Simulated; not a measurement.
# Zn2Fe4O8, r2SCAN: a self-consistent calculation at fixed positions

Program: an electronic-structure code (development build), plane waves with its own PAW datasets. The cell is disordered. It was generated, and needn't be a real material.

## Input

Lengths are in Å, energies in eV and positions fractional. Keys for the starting density, mixing and convergence are left out.

```yaml
crystal:
  lattice:
    - [5.829292, -0.306595, 0.138103]
    - [-0.191262, 5.904674, 0.753447]
    - [0.38169, -0.357034, 4.789015]
  atoms:
    - { symbol: Zn, position: [0.2519, 0.185985, 0.050551] }
    - { symbol: Zn, position: [0.608557, 0.310496, 0.30941] }
    - { symbol: Fe, position: [0.355585, 0.959298, 0.594] }
    - { symbol: Fe, position: [0.920432, 0.034105, 0.461074] }
    - { symbol: Fe, position: [0.41049, 0.626005, 0.996998] }
    - { symbol: Fe, position: [0.815153, 0.584546, 0.657686] }
    - { symbol: O, position: [0.714126, 0.789846, 0.207457] }
    - { symbol: O, position: [0.987883, 0.802082, 0.974789] }
    - { symbol: O, position: [0.20177, 0.571964, 0.62497] }
    - { symbol: O, position: [0.025247, 0.494066, 0.021976] }
    - { symbol: O, position: [0.702966, 0.963722, 0.885485] }
    - { symbol: O, position: [0.489966, 0.631945, 0.450946] }
    - { symbol: O, position: [0.881452, 0.207825, 0.995123] }
    - { symbol: O, position: [0.612156, 0.25181, 0.83868] }
kpoints:
  mp_grid: { grid: [3, 3, 4], shift: [0.0, 0.0, 0.0] }
magnetization:
  spin_polarized: false
scf:
  occupations: { method: fermi_dirac }
  lower_state_search: "off"
hamiltonian:
  pseudopotentials: { kind: paw }
  xc: r2scan
basis:
  ecutwfc: 500
```

## Result

- Free energy: -29104.3778 eV per cell, -2078.8841 eV per atom (its zero depends on the PAW datasets)
- Energy extrapolated to zero smearing: -29104.0513 eV per cell
- Valence electrons: 136
- k-points at the start of the run: 19
- Spin: not polarised

Electrons near each atom are the smooth valence density's integral over a sphere (radii in Å: Zn 1.40, Fe 1.40, O 0.95). The spheres may overlap, only waves up to 11 Å⁻¹ are summed, and the values aren't ionic charges.

| Atom | Electrons |
|---|---|
| Zn 1 | 11.13 |
| Zn 2 | 11.16 |
| Fe 3 | 15.09 |
| Fe 4 | 15.06 |
| Fe 5 | 15.11 |
| Fe 6 | 15.11 |
| O 7 | 5.40 |
| O 8 | 5.35 |
| O 9 | 5.41 |
| O 10 | 5.39 |
| O 11 | 5.39 |
| O 12 | 5.49 |
| O 13 | 5.44 |
| O 14 | 5.45 |

Long-wave Fourier components of the smooth valence density, as the integral over the cell of the density times exp(-iG·r), in electrons:

| h k l | d, Å | Re | Im |
|---|---|---|---|
| 0 1 0 | 5.926 | 1.39 | 5.55 |
| 1 0 0 | 5.784 | -6.92 | 8.87 |
| 0 0 1 | 4.782 | 2.46 | 8.68 |
| 1 -1 0 | 4.332 | 5.27 | -0.98 |
| 1 1 0 | 3.970 | 9.53 | -5.22 |
| 1 0 1 | 3.904 | -0.05 | -5.43 |
| 0 1 1 | 3.833 | -24.3 | -8.03 |
| 0 1 -1 | 3.619 | -0.43 | -2.55 |
| 1 0 -1 | 3.499 | -3.49 | -11.7 |
| 1 -1 1 | 3.276 | 11.5 | -1.64 |
| 1 1 1 | 3.244 | 0.50 | -2.65 |
| 1 -1 -1 | 3.148 | -4.38 | 27.8 |
| 0 2 0 | 2.963 | 9.05 | -23.4 |
| 1 1 -1 | 2.894 | -10.2 | 19.7 |

This state isn't known to be the ground state. Spin polarisation was switched off, and a magnetic state may lie much lower.
